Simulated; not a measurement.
# Hf4HgB4, a composed functional: a self-consistent calculation at fixed positions

Program: an electronic-structure code (development build), plane waves with its own PAW datasets. The cell is a known structure type with other elements put in, then strained and with its atoms displaced. It was generated, and needn't be a real material.

## Input

Lengths are in Å, energies in eV and positions fractional. Keys for the starting density, mixing and convergence are left out.

```yaml
crystal:
  lattice:
    - [-0.027718, 3.61228, 0.022886]
    - [4.512561, -1.841969, 0.010979]
    - [-1.815066, 1.770531, -7.696942]
  atoms:
    - { symbol: Hf, position: [0.067327, 0.912544, 0.655042] }
    - { symbol: Hf, position: [0.891904, 0.221928, 0.398534] }
    - { symbol: Hf, position: [0.748424, 0.378374, 0.864594] }
    - { symbol: Hf, position: [0.25747, 0.67989, 0.165651] }
    - { symbol: Hg, position: [0.972345, 0.029849, 0.017072] }
    - { symbol: B, position: [0.399623, 0.429065, 0.634613] }
    - { symbol: B, position: [0.676123, 0.599722, 0.404787] }
    - { symbol: B, position: [0.409565, 0.751547, 0.844571] }
    - { symbol: B, position: [0.425498, 0.196338, 0.131636] }
kpoints:
  mp_grid: { grid: [5, 4, 3], shift: [0.5, 0.0, 0.0] }
magnetization:
  spin_polarized: false
scf:
  occupations: { method: cold, width: 0.0136 }
  lower_state_search: "off"
hamiltonian:
  pseudopotentials: { kind: paw }
  xc: { exchange: r2scan, correlation: pbe }
basis:
  ecutwfc: 500
```

## Result

- Free energy: -77375.4944 eV per cell, -8597.2772 eV per atom (its zero depends on the PAW datasets)
- Energy extrapolated to zero smearing: -77375.4944 eV per cell
- Valence electrons: 136
- k-points at the start of the run: 31
- Spin: not polarised

Electrons near each atom are the smooth valence density's integral over a sphere (radii in Å: Hf 1.40, Hg 1.40, B 1.15). The spheres may overlap, only waves up to 11 Å⁻¹ are summed, and the values aren't ionic charges.

| Atom | Electrons |
|---|---|
| Hf 1 | 24.09 |
| Hf 2 | 24.03 |
| Hf 3 | 24.27 |
| Hf 4 | 24.13 |
| Hg 5 | 19.51 |
| B 6 | 2.83 |
| B 7 | 2.73 |
| B 8 | 2.91 |
| B 9 | 3.35 |

Long-wave Fourier components of the smooth valence density, as its integral over the cell times exp(-iG·r), in electrons:

| h k l | d, Å | Re | Im |
|---|---|---|---|
| 0 0 1 | 7.699 | 12.8 | 1.72 |
| 0 1 0 | 4.375 | 9.95 | -7.80 |
| 0 1 -1 | 4.252 | -13.1 | 0.63 |
| 0 0 2 | 3.849 | 0.01 | -0.45 |
| 0 1 1 | 3.473 | -5.17 | 12.3 |
| 1 -1 1 | 3.337 | 32.1 | 12.5 |
| 1 0 0 | 3.312 | 38.6 | 5.31 |
| 0 1 -2 | 3.295 | -35.2 | 3.25 |
| 1 -1 0 | 3.231 | -12.5 | 0.05 |
| 1 0 1 | 3.178 | -23.1 | 2.47 |
| 1 0 -1 | 2.922 | 5.47 | -5.03 |
| 1 -1 2 | 2.916 | 5.89 | -7.92 |
| 1 -1 -1 | 2.717 | -37.8 | -18.4 |
| 1 0 2 | 2.667 | -36.8 | 10.9 |

This state isn't known to be the ground state.
